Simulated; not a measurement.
# C2Nb2, PBE: a self-consistent calculation at fixed positions

Program: an electronic-structure code (development build), plane waves with its own PAW datasets. The cell is a known structure type with other elements put in, then strained and with its atoms displaced. It was generated, and needn't be a real material.

## Input

Lengths are in Å, energies in eV and positions fractional. Keys for the starting density, mixing and convergence are left out.

```yaml
crystal:
  lattice:
    - [-1.806915, 2.506181, 2.896053]
    - [3.800659, 0.074724, 0.059122]
    - [1.905767, 2.547642, -2.866481]
  atoms:
    - { symbol: C, position: [0.123065, 0.97788, 0.129156] }
    - { symbol: C, position: [0.868988, 0.988601, 0.859116] }
    - { symbol: Nb, position: [0.702847, 0.216216, 0.296148] }
    - { symbol: Nb, position: [0.255368, 0.773809, 0.731069] }
kpoints:
  mp_grid: { grid: [5, 6, 5], shift: [0.0, 0.0, 0.5] }
magnetization:
  spin_polarized: false
scf:
  occupations: { method: methfessel_paxton, width: 0.0495 }
  lower_state_search: "off"
hamiltonian:
  pseudopotentials: { kind: paw }
  xc: pbe
basis:
  ecutwfc: 420
```

## Result

- Free energy: -9604.8669 eV per cell, -2401.2167 eV per atom (its zero depends on the PAW datasets)
- Energy extrapolated to zero smearing: -9604.8669 eV per cell
- Valence electrons: 34
- k-points at the start of the run: 76
- Spin: not polarised

Electrons near each atom are the smooth valence density's integral over a sphere (radii in Å: C 1.06, Nb 1.40). The spheres may overlap, only waves up to 11 Å⁻¹ are summed, and the values aren't ionic charges.

| Atom | Electrons |
|---|---|
| C 1 | 4.28 |
| C 2 | 4.31 |
| Nb 3 | 11.43 |
| Nb 4 | 11.41 |

Long-wave Fourier components of the smooth valence density, as its integral over the cell times exp(-iG·r), in electrons:

| h k l | d, Å | Re | Im |
|---|---|---|---|
| 1 0 0 | 3.835 | 1.13 | -0.28 |
| 0 0 1 | 3.794 | 0.21 | 0.44 |
| 0 1 0 | 3.225 | 7.75 | 0.64 |
| 1 -1 -1 | 3.137 | 7.58 | -0.07 |
| 0 1 1 | 3.094 | -10.8 | 1.27 |
| 1 -1 0 | 2.980 | -10.3 | -1.63 |
| 1 0 -1 | 2.910 | -7.26 | -2.72 |
| 1 0 1 | 2.525 | 10.4 | 0.46 |
| 1 1 0 | 2.153 | 9.94 | 1.56 |
| 0 1 -1 | 2.100 | 9.16 | 0.98 |
| 1 -1 -2 | 2.087 | 8.85 | 1.70 |
| 2 -1 -1 | 2.064 | 8.85 | 2.12 |
| 1 1 1 | 2.027 | 0.94 | 0.07 |
| 0 1 2 | 1.993 | 1.39 | -0.30 |

This state isn't known to be the ground state.
